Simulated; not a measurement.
# InCo, PBEsol: a self-consistent calculation at fixed positions

Program: an electronic-structure code (development build), plane waves with its own PAW datasets. The system is an isolated atom, molecule or cluster in a periodic box.

## Input

Lengths are in Å, energies in eV and positions fractional. Keys for the starting density, mixing and convergence are left out.

```yaml
crystal:
  lattice:
    - [10.883528, 0.0, 0.0]
    - [0.0, 11.701099, 0.0]
    - [0.0, 0.0, 13.019833]
  atoms:
    - { symbol: In, position: [0.727809, 0.433534, 0.532986] }
    - { symbol: Co, position: [0.791635, 0.609209, 0.313879] }
kpoints:
  mp_grid: { grid: [1, 1, 1], shift: [0.0, 0.0, 0.0] }
magnetization:
  spin_polarized: false
scf:
  occupations: { method: fermi_dirac }
  lower_state_search: "off"
hamiltonian:
  pseudopotentials: { kind: paw }
  xc: pbesol
basis:
  ecutwfc: 420
```

## Result

- Free energy: -10610.1985 eV per cell, -5305.0993 eV per atom (its zero depends on the PAW datasets)
- Energy extrapolated to zero smearing: -10609.9445 eV per cell
- Valence electrons: 30
- k-points at the start of the run: 1
- Spin: not polarised

Electrons near each atom are the smooth valence density's integral over a sphere (radii in Å: In 1.40, Co 1.39). The spheres may overlap, only waves up to 11 Å⁻¹ are summed, and the values aren't ionic charges.

| Atom | Electrons |
|---|---|
| In 1 | 11.20 |
| Co 2 | 15.81 |

Long-wave Fourier components of the smooth valence density, as its integral over the cell times exp(-iG·r), in electrons:

| h k l | d, Å | Re | Im |
|---|---|---|---|
| 0 0 1 | 13.020 | -18.7 | -13.0 |
| 0 1 0 | 11.701 | -24.2 | 5.66 |
| 1 0 0 | 10.883 | 2.62 | 28.2 |
| 0 1 1 | 8.703 | 26.1 | 10.1 |
| 0 1 -1 | 8.703 | 4.98 | -8.99 |
| 1 0 1 | 8.350 | 12.1 | -21.8 |
| 1 0 -1 | 8.350 | -12.2 | -13.4 |
| 1 1 0 | 7.969 | -7.04 | -19.4 |
| 1 -1 0 | 7.969 | 3.48 | -26.1 |
| 1 1 1 | 6.797 | -7.39 | 26.2 |
| 1 1 -1 | 6.797 | 6.00 | -0.14 |
| 1 -1 1 | 6.797 | -10.7 | 9.66 |
| 1 -1 -1 | 6.797 | 11.6 | 23.0 |
| 0 0 2 | 6.510 | -0.81 | 7.04 |

This state isn't known to be the ground state.
